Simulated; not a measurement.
# TeTm, r2SCAN: a self-consistent calculation at fixed positions

Program: an electronic-structure code (development build), plane waves with its own PAW datasets. The cell matches entry 1540127 of the Crystallography Open Database, at 1.004 times its volume per atom.

## Input

Lengths are in Å, energies in eV and positions fractional. Keys for the starting density, mixing and convergence are left out.

```yaml
crystal:
  lattice:
    - [0.0, 3.02848817, 3.02848817]
    - [3.02848817, 0.0, 3.02848817]
    - [3.02848817, 3.02848817, 0.0]
  atoms:
    - { symbol: Te, position: [0.0, 0.0, 0.0] }
    - { symbol: Tm, position: [0.5, 0.5, 0.5] }
kpoints:
  mp_grid: { grid: [5, 5, 5], shift: [0.0, 0.0, 0.0] }
magnetization:
  spin_polarized: false
scf:
  occupations: { method: fermi_dirac }
  lower_state_search: standard
hamiltonian:
  pseudopotentials: { kind: paw }
  xc: r2scan
basis:
  ecutwfc: 500
```

## Result

- Free energy: -19920.3919 eV per cell, -9960.1960 eV per atom (its zero depends on the PAW datasets)
- Energy extrapolated to zero smearing: -19920.2430 eV per cell
- Valence electrons: 39
- k-points at the start of the run: 63 (the crystal's symmetry wasn't imposed)
- Spin: not polarised

Electrons near each atom are the smooth valence density's integral over a sphere (radii in Å: Te 1.40, Tm 1.40). The spheres may overlap, only waves up to 11 Å⁻¹ are summed, and the values aren't ionic charges.

| Atom | Electrons |
|---|---|
| Te 1 | 14.36 |
| Tm 2 | 20.92 |

Long-wave Fourier components of the smooth valence density, as its integral over the cell times exp(-iG·r), in electrons:

| h k l | d, Å | Re | Im |
|---|---|---|---|
| 1 1 1 | 3.497 | -6.42 | 0.00 |
| 0 0 1 | 3.497 | -6.42 | 0.00 |
| 0 1 0 | 3.497 | -6.42 | 0.00 |
| 1 0 0 | 3.497 | -6.42 | 0.00 |
| 0 1 1 | 3.029 | 25.4 | 0.00 |
| 1 0 1 | 3.029 | 25.4 | 0.00 |
| 1 1 0 | 3.029 | 25.4 | 0.00 |
| 0 1 -1 | 2.142 | 19.0 | 0.00 |
| 1 0 -1 | 2.142 | 19.0 | 0.00 |
| 1 1 2 | 2.142 | 19.0 | 0.00 |
| 1 2 1 | 2.142 | 19.0 | 0.00 |
| 1 -1 0 | 2.142 | 19.0 | 0.00 |
| 2 1 1 | 2.142 | 19.0 | 0.00 |
| 0 2 1 | 1.826 | -5.48 | 0.00 |

This state isn't known to be the ground state.
